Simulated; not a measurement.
# Pb2Br2F2, a composed functional: a self-consistent calculation at fixed positions

Program: an electronic-structure code (development build), plane waves with its own PAW datasets. The cell is a known structure type with other elements put in, then strained and with its atoms displaced. It was generated, and needn't be a real material.

## Input

Lengths are in Å, energies in eV and positions fractional. Keys for the starting density, mixing and convergence are left out.

```yaml
crystal:
  lattice:
    - [4.025642, 0.027953, 0.014532]
    - [0.027953, 4.01235, 0.01428]
    - [0.030179, 0.029656, 8.314813]
  atoms:
    - { symbol: Pb, position: [0.257251, 0.247176, 0.166171] }
    - { symbol: Pb, position: [0.760772, 0.761257, 0.836763] }
    - { symbol: Br, position: [0.254056, 0.237832, 0.660543] }
    - { symbol: Br, position: [0.751993, 0.748883, 0.33786] }
    - { symbol: F, position: [0.752876, 0.252846, 0.00151] }
    - { symbol: F, position: [0.266548, 0.744127, 0.99758] }
kpoints:
  mp_grid: { grid: [5, 5, 2], shift: [0.5, 0.5, 0.0] }
magnetization:
  spin_polarized: false
scf:
  occupations: { method: cold, width: 0.0401 }
  lower_state_search: "off"
hamiltonian:
  pseudopotentials: { kind: paw }
  xc: { exchange: r2scan, correlation: pbesol }
basis:
  ecutwfc: 500
```

## Result

- Free energy: -31096.9692 eV per cell, -5182.8282 eV per atom (its zero depends on the PAW datasets)
- Energy extrapolated to zero smearing: -31096.9692 eV per cell
- Valence electrons: 56
- k-points at the start of the run: 26
- Spin: not polarised

Electrons near each atom are the smooth valence density's integral over a sphere (radii in Å: Pb 1.40, Br 1.40, F 0.96). The spheres may overlap, only waves up to 11 Å⁻¹ are summed, and the values aren't ionic charges.

| Atom | Electrons |
|---|---|
| Pb 1 | 11.77 |
| Pb 2 | 11.78 |
| Br 3 | 6.11 |
| Br 4 | 6.11 |
| F 5 | 6.76 |
| F 6 | 6.76 |

Long-wave Fourier components of the smooth valence density, as its integral over the cell times exp(-iG·r), in electrons:

| h k l | d, Å | Re | Im |
|---|---|---|---|
| 0 0 1 | 8.315 | 19.7 | -0.10 |
| 0 0 2 | 4.157 | -0.86 | 0.19 |
| 1 0 0 | 4.025 | -0.37 | 0.02 |
| 0 1 0 | 4.012 | 0.79 | -0.01 |
| 1 0 1 | 3.633 | -8.67 | 0.92 |
| 0 1 1 | 3.623 | -8.68 | 0.82 |
| 1 0 -1 | 3.613 | 7.89 | -0.52 |
| 0 1 -1 | 3.603 | 8.50 | -0.50 |
| 1 0 2 | 2.902 | -17.7 | 1.00 |
| 0 1 2 | 2.897 | -18.4 | 0.30 |
| 1 0 -2 | 2.881 | 16.5 | -0.57 |
| 0 1 -2 | 2.877 | 16.9 | 0.06 |
| 1 1 0 | 2.861 | -8.63 | 0.49 |
| 1 -1 0 | 2.822 | 8.44 | 0.01 |

This state isn't known to be the ground state.
